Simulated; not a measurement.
# Hg2Ta2O8, revPBE: a self-consistent calculation at fixed positions

Program: an electronic-structure code (development build), plane waves with its own PAW datasets. The cell is a known structure type with other elements put in, at an estimated volume. It was generated, and needn't be a real material.

## Input

Lengths are in Å, energies in eV and positions fractional. Keys for the starting density, mixing and convergence are left out.

```yaml
crystal:
  lattice:
    - [3.792558, 0.0, 0.0]
    - [1.896279, -7.277908, 0.0]
    - [0.0, 0.0, -5.445313]
  atoms:
    - { symbol: Hg, position: [0.3183, 0.3634, 0.75] }
    - { symbol: Hg, position: [0.6817, 0.6366, 0.25] }
    - { symbol: Ta, position: [0.0819, 0.8362, 0.75] }
    - { symbol: Ta, position: [0.9181, 0.1638, 0.25] }
    - { symbol: O, position: [0.0, 0.0, 0.0] }
    - { symbol: O, position: [0.0, 0.0, 0.5] }
    - { symbol: O, position: [0.6105, 0.779, 0.75] }
    - { symbol: O, position: [0.3895, 0.221, 0.25] }
    - { symbol: O, position: [0.1763, 0.6474, 0.513] }
    - { symbol: O, position: [0.8237, 0.3526, 0.013] }
    - { symbol: O, position: [0.8237, 0.3526, 0.487] }
    - { symbol: O, position: [0.1763, 0.6474, 0.987] }
kpoints:
  mp_grid: { grid: [5, 3, 4], shift: [0.0, 0.0, 0.5] }
magnetization:
  spin_polarized: false
scf:
  occupations: { method: fermi_dirac }
  lower_state_search: "off"
hamiltonian:
  pseudopotentials: { kind: paw }
  xc: revpbe
basis:
  ecutwfc: 420
```

## Result

- Free energy: -52074.8334 eV per cell, -4339.5694 eV per atom (its zero depends on the PAW datasets)
- Energy extrapolated to zero smearing: -52074.7012 eV per cell
- Valence electrons: 114
- k-points at the start of the run: 16
- Spin: not polarised

Electrons near each atom are the smooth valence density's integral over a sphere (radii in Å: Hg 1.40, Ta 1.40, O 0.95). The spheres may overlap, only waves up to 11 Å⁻¹ are summed, and the values aren't ionic charges.

| Atom | Electrons |
|---|---|
| Hg 1 | 18.35 |
| Hg 2 | 18.35 |
| Ta 3 | 13.02 |
| Ta 4 | 13.02 |
| O 5 | 6.00 |
| O 6 | 6.00 |
| O 7 | 5.80 |
| O 8 | 5.80 |
| O 9 | 5.67 |
| O 10 | 5.67 |
| O 11 | 5.67 |
| O 12 | 5.67 |

Long-wave Fourier components of the smooth valence density, as its integral over the cell times exp(-iG·r), in electrons:

| h k l | d, Å | Re | Im |
|---|---|---|---|
| 0 1 0 | 7.278 | -12.5 | 0.00 |
| 0 1 1 | 4.360 | -3.42 | 0.00 |
| 0 1 -1 | 4.360 | 3.42 | 0.00 |
| 1 0 0 | 3.670 | 13.0 | 0.00 |
| 1 1 0 | 3.670 | 13.0 | 0.00 |
| 0 2 0 | 3.639 | -16.3 | 0.00 |
| 1 0 1 | 3.043 | 24.8 | 0.00 |
| 1 0 -1 | 3.043 | -24.8 | 0.00 |
| 1 1 1 | 3.043 | -24.8 | 0.00 |
| 1 1 -1 | 3.043 | 24.8 | 0.00 |
| 0 2 1 | 3.026 | -38.2 | 0.00 |
| 0 2 -1 | 3.026 | 38.2 | 0.00 |
| 1 2 0 | 2.988 | 20.1 | 0.00 |
| 1 -1 0 | 2.988 | 20.1 | 0.00 |

This state isn't known to be the ground state.
